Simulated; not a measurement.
# Ti2O4, a composed functional: a self-consistent calculation at fixed positions

Program: an electronic-structure code (development build), plane waves with its own PAW datasets. The cell matches entry 1530151 of the Crystallography Open Database, at 1.000 times its volume per atom.

## Input

Lengths are in Å, energies in eV and positions fractional. Keys for the starting density, mixing and convergence are left out.

```yaml
crystal:
  lattice:
    - [-1.89, 1.89, 4.755]
    - [1.89, -1.89, 4.755]
    - [1.89, 1.89, -4.755]
  atoms:
    - { symbol: Ti, position: [0.0, 0.0, 0.0], spin: 1.0 }
    - { symbol: Ti, position: [0.75, 0.25, 0.5], spin: 1.0 }
    - { symbol: O, position: [0.1775, 0.1775, 0.0] }
    - { symbol: O, position: [0.9275, 0.4275, 0.5] }
    - { symbol: O, position: [0.5725, 0.0725, 0.5] }
    - { symbol: O, position: [0.8225, 0.8225, 0.0] }
kpoints:
  mp_grid: { grid: [3, 3, 4], shift: [0, 0, 0] }
magnetization:
  spin_polarized: true
scf:
  occupations: { method: gaussian, width: 0.0678 }
hamiltonian:
  pseudopotentials: { kind: paw }
  xc: { exchange: pbe, correlation: pbe, exx: { coeff: 0.282 } }
basis:
  ecutwfc: 420
```

## Result

The hybrid ran on the mesh above. Its free energy and density were then corrected to a 5×5×7 mesh, by adding the change that a PBE run showed between the two meshes.

- Free energy: -7272.4288 eV per cell, -1212.0715 eV per atom (its zero depends on the PAW datasets)
- Valence electrons: 48
- k-points at the start of the run: 14
- Spin: collinear, with every site's spin moment under 0.01 μB

Electrons near each atom are the smooth valence density's integral over a sphere (radii in Å: Ti 1.40, O 0.95). The spheres may overlap, only waves up to 11 Å⁻¹ are summed, and the values aren't ionic charges.

| Atom | Electrons |
|---|---|
| Ti 1 | 12.96 |
| Ti 2 | 12.96 |
| O 3 | 5.97 |
| O 4 | 5.97 |
| O 5 | 5.97 |
| O 6 | 5.97 |

Long-wave Fourier components of the smooth valence density, as its integral over the cell times exp(-iG·r), in electrons:

| h k l | d, Å | Re | Im |
|---|---|---|---|
| 1 0 -1 | 3.513 | 12.3 | -12.3 |
| 0 1 0 | 3.513 | 12.3 | -12.3 |
| 0 1 -1 | 3.513 | 12.3 | 12.3 |
| 1 0 0 | 3.513 | 12.3 | 12.3 |
| 2 1 -2 | 2.429 | -1.73 | -1.73 |
| 1 2 -2 | 2.429 | -1.73 | 1.73 |
| 1 2 -1 | 2.429 | -1.73 | -1.73 |
| 2 1 -1 | 2.429 | -1.73 | 1.73 |
| 2 2 -2 | 2.377 | 7.62 | 0.00 |
| 2 0 -1 | 2.330 | 2.31 | 0.00 |
| 0 2 -1 | 2.330 | 2.31 | 0.00 |
| 1 1 0 | 2.330 | 2.31 | 0.00 |
| 1 1 -2 | 2.330 | 2.31 | 0.00 |
| 1 -1 1 | 1.890 | 20.5 | 0.00 |

This state isn't known to be the ground state.
